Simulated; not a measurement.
# Cl4Sb4Au4, PBE: a self-consistent calculation at fixed positions

Program: an electronic-structure code (development build), plane waves with its own PAW datasets. The cell is a known structure type with other elements put in, at an estimated volume. It was generated, and needn't be a real material.

## Input

Lengths are in Å, energies in eV and positions fractional. Keys for the starting density, mixing and convergence are left out.

```yaml
crystal:
  lattice:
    - [4.504945, 0.0, 0.0]
    - [-2.252468, 3.9014, 0.0]
    - [0.0, 0.0, 16.241521]
  atoms:
    - { symbol: Cl, position: [0.0, 0.0, 0.0] }
    - { symbol: Cl, position: [0.0, 0.0, 0.5] }
    - { symbol: Sb, position: [0.33333, 0.66667, 0.11244] }
    - { symbol: Sb, position: [0.66667, 0.33333, 0.61244] }
    - { symbol: Sb, position: [0.33333, 0.66667, 0.38756] }
    - { symbol: Sb, position: [0.66667, 0.33333, 0.88756] }
    - { symbol: Au, position: [0.66667, 0.33333, 0.15846] }
    - { symbol: Au, position: [0.33333, 0.66667, 0.65846] }
    - { symbol: Au, position: [0.66667, 0.33333, 0.34154] }
    - { symbol: Au, position: [0.33333, 0.66667, 0.84154] }
    - { symbol: Cl, position: [0.0, 0.0, 0.25] }
    - { symbol: Cl, position: [0.0, 0.0, 0.75] }
kpoints:
  mp_grid: { grid: [5, 5, 2], shift: [0.0, 0.0, 0.0] }
magnetization:
  spin_polarized: false
scf:
  occupations: { method: fermi_dirac, width: 0.0212 }
  lower_state_search: "off"
hamiltonian:
  pseudopotentials: { kind: paw }
  xc: pbe
basis:
  ecutwfc: 420
```

## Result

- Free energy: -82852.4856 eV per cell, -6904.3738 eV per atom (its zero depends on the PAW datasets)
- Energy extrapolated to zero smearing: -82852.4789 eV per cell
- Valence electrons: 164
- k-points at the start of the run: 10
- Spin: not polarised

Electrons near each atom are the smooth valence density's integral over a sphere (radii in Å: Cl 1.28, Sb 1.40, Au 1.40). The spheres may overlap, only waves up to 11 Å⁻¹ are summed, and the values aren't ionic charges.

| Atom | Electrons |
|---|---|
| Cl 1 | 6.12 |
| Cl 2 | 6.12 |
| Sb 3 | 12.93 |
| Sb 4 | 12.93 |
| Sb 5 | 12.93 |
| Sb 6 | 12.93 |
| Au 7 | 17.86 |
| Au 8 | 17.86 |
| Au 9 | 17.86 |
| Au 10 | 17.86 |
| Cl 11 | 6.11 |
| Cl 12 | 6.11 |

Long-wave Fourier components of the smooth valence density, as its integral over the cell times exp(-iG·r), in electrons:

| h k l | d, Å | Re | Im |
|---|---|---|---|
| 0 0 2 | 8.121 | -20.1 | 0.00 |
| 0 0 4 | 4.060 | -60.5 | 0.00 |
| 1 0 0 | 3.901 | -30.6 | 0.00 |
| 0 1 0 | 3.901 | -30.6 | 0.00 |
| 1 -1 0 | 3.901 | -30.6 | 0.00 |
| 1 0 1 | 3.793 | 17.0 | 0.00 |
| 1 0 -1 | 3.793 | -17.0 | 0.00 |
| 0 1 1 | 3.793 | -17.0 | 0.00 |
| 0 1 -1 | 3.793 | 17.0 | 0.00 |
| 1 -1 1 | 3.793 | -17.0 | 0.00 |
| 1 -1 -1 | 3.793 | 17.0 | 0.00 |
| 1 0 2 | 3.517 | 7.72 | 0.00 |
| 1 0 -2 | 3.517 | 7.72 | 0.00 |
| 0 1 2 | 3.517 | 7.72 | 0.00 |

This state isn't known to be the ground state.
